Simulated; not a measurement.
# W2Fe2O8, a composed functional: a self-consistent calculation at fixed positions

Program: an electronic-structure code (development build), plane waves with its own PAW datasets. The cell matches entry 9000224 of the Crystallography Open Database, at 1.029 times its volume per atom.

## Input

Lengths are in Å, energies in eV and positions fractional. Keys for the starting density, mixing and convergence are left out.

```yaml
crystal:
  lattice:
    - [4.79532709, 0.0, 0.0]
    - [0.0, 5.77458336, 0.0]
    - [-0.01489075, 0.0, 5.01740626]
  atoms:
    - { symbol: W, position: [0.0, 0.1808, 0.25] }
    - { symbol: W, position: [0.0, 0.8192, 0.75] }
    - { symbol: Fe, position: [0.5, 0.3215, 0.75] }
    - { symbol: Fe, position: [0.5, 0.6785, 0.25] }
    - { symbol: O, position: [0.2158, 0.1068, 0.5833] }
    - { symbol: O, position: [0.7842, 0.1068, 0.9167] }
    - { symbol: O, position: [0.7842, 0.8932, 0.4167] }
    - { symbol: O, position: [0.2158, 0.8932, 0.0833] }
    - { symbol: O, position: [0.2623, 0.385, 0.0912] }
    - { symbol: O, position: [0.7377, 0.385, 0.4088] }
    - { symbol: O, position: [0.7377, 0.615, 0.9088] }
    - { symbol: O, position: [0.2623, 0.615, 0.5912] }
kpoints:
  mp_grid: { grid: [4, 3, 4], shift: [0.5, 0.0, 0.0] }
magnetization:
  spin_polarized: false
scf:
  occupations: { method: fermi_dirac }
  lower_state_search: "off"
hamiltonian:
  pseudopotentials: { kind: paw }
  xc:
    exchange: { pbe: { weight: 1.0, kappa: 0.739, mu: 0.1567 } }
    correlation: pbe
basis:
  ecutwfc: 420
```

## Result

- Free energy: -33991.6386 eV per cell, -2832.6366 eV per atom (its zero depends on the PAW datasets)
- Energy extrapolated to zero smearing: -33991.4601 eV per cell
- Valence electrons: 108
- k-points at the start of the run: 16
- Spin: not polarised

Electrons near each atom are the smooth valence density's integral over a sphere (radii in Å: W 1.40, Fe 1.40, O 0.95). The spheres may overlap, only waves up to 11 Å⁻¹ are summed, and the values aren't ionic charges.

| Atom | Electrons |
|---|---|
| W 1 | 12.90 |
| W 2 | 12.90 |
| Fe 3 | 15.60 |
| Fe 4 | 15.60 |
| O 5 | 5.68 |
| O 6 | 5.68 |
| O 7 | 5.68 |
| O 8 | 5.68 |
| O 9 | 5.64 |
| O 10 | 5.64 |
| O 11 | 5.64 |
| O 12 | 5.64 |

Long-wave Fourier components of the smooth valence density, as the integral over the cell of the density times exp(-iG·r), in electrons:

| h k l | d, Å | Re | Im |
|---|---|---|---|
| 0 1 0 | 5.775 | -2.17 | 0.00 |
| 1 0 0 | 4.795 | -3.83 | 0.00 |
| 0 1 1 | 3.788 | 5.82 | 0.00 |
| 0 1 -1 | 3.788 | -5.82 | 0.00 |
| 1 1 0 | 3.689 | 22.5 | 0.00 |
| 1 -1 0 | 3.689 | 22.5 | 0.00 |
| 1 1 -1 | 2.975 | 30.8 | 0.00 |
| 1 -1 -1 | 2.975 | -30.8 | 0.00 |
| 1 1 1 | 2.969 | -31.8 | 0.00 |
| 1 -1 1 | 2.969 | 31.8 | 0.00 |
| 0 2 0 | 2.887 | -16.6 | 0.00 |
| 0 0 2 | 2.509 | -17.6 | 0.00 |
| 0 2 1 | 2.502 | -8.76 | 0.00 |
| 0 2 -1 | 2.502 | 8.76 | 0.00 |

This state isn't known to be the ground state. Spin polarisation was switched off, and a magnetic state may lie much lower.
